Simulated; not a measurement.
# Hf2BrCl7, r2SCAN: a self-consistent calculation at fixed positions

Program: an electronic-structure code (development build), plane waves with its own PAW datasets. The cell is a crystal's, with a point defect. It was generated, and needn't be a real material.

## Input

Lengths are in Å, energies in eV and positions fractional. Keys for the starting density, mixing and convergence are left out.

```yaml
crystal:
  lattice:
    - [6.489615, -0.07177, -0.144538]
    - [-0.083681, 7.276209, 0.181662]
    - [-2.209531, 0.167272, 5.992221]
  atoms:
    - { symbol: Hf, position: [0.503324, 0.332033, 0.262133] }
    - { symbol: Hf, position: [0.501014, 0.645041, 0.740851] }
    - { symbol: Br, position: [0.266077, 0.61912, 0.997346] }
    - { symbol: Cl, position: [0.709705, 0.607706, 0.50018] }
    - { symbol: Cl, position: [0.721365, 0.387809, 0.984644] }
    - { symbol: Cl, position: [0.272909, 0.384112, 0.482039] }
    - { symbol: Cl, position: [0.244266, 0.139929, 0.025293] }
    - { symbol: Cl, position: [0.747937, 0.131532, 0.486367] }
    - { symbol: Cl, position: [0.758115, 0.857364, 0.986547] }
    - { symbol: Cl, position: [0.247994, 0.880398, 0.505502] }
kpoints:
  mp_grid: { grid: [3, 3, 3], shift: [0.5, 0.5, 0.0] }
magnetization:
  spin_polarized: false
scf:
  occupations: { method: fermi_dirac }
  lower_state_search: "off"
hamiltonian:
  pseudopotentials: { kind: paw }
  xc: r2scan
basis:
  ecutwfc: 500
```

## Result

- Free energy: -41863.5480 eV per cell, -4186.3548 eV per atom (its zero depends on the PAW datasets)
- Energy extrapolated to zero smearing: -41863.5480 eV per cell
- Valence electrons: 108
- k-points at the start of the run: 14
- Spin: not polarised

Electrons near each atom are the smooth valence density's integral over a sphere (radii in Å: Hf 1.40, Br 1.40, Cl 1.28). The spheres may overlap, only waves up to 11 Å⁻¹ are summed, and the values aren't ionic charges.

| Atom | Electrons |
|---|---|
| Hf 1 | 24.05 |
| Hf 2 | 23.87 |
| Br 3 | 6.18 |
| Cl 4 | 6.31 |
| Cl 5 | 6.28 |
| Cl 6 | 6.29 |
| Cl 7 | 6.27 |
| Cl 8 | 6.32 |
| Cl 9 | 6.22 |
| Cl 10 | 6.22 |

Long-wave Fourier components of the smooth valence density, as its integral over the cell times exp(-iG·r), in electrons:

| h k l | d, Å | Re | Im |
|---|---|---|---|
| 0 1 0 | 7.269 | -28.0 | -2.27 |
| 1 0 0 | 6.039 | -49.2 | 0.64 |
| 0 0 1 | 5.936 | -3.31 | -0.70 |
| 1 0 -1 | 5.318 | 5.57 | 0.46 |
| 0 1 1 | 4.711 | -35.7 | -2.09 |
| 1 -1 0 | 4.653 | 26.8 | -2.99 |
| 1 1 0 | 4.636 | 25.9 | 0.68 |
| 0 1 -1 | 4.492 | 37.4 | 3.80 |
| 1 -1 -1 | 4.391 | 34.9 | -2.21 |
| 1 1 -1 | 4.199 | -38.3 | -2.71 |
| 0 2 0 | 3.634 | -14.2 | -1.51 |
| 1 0 1 | 3.622 | 2.34 | 0.57 |
| 1 1 1 | 3.278 | 26.7 | 2.28 |
| 2 0 -1 | 3.208 | -1.79 | 0.02 |

This state isn't known to be the ground state.
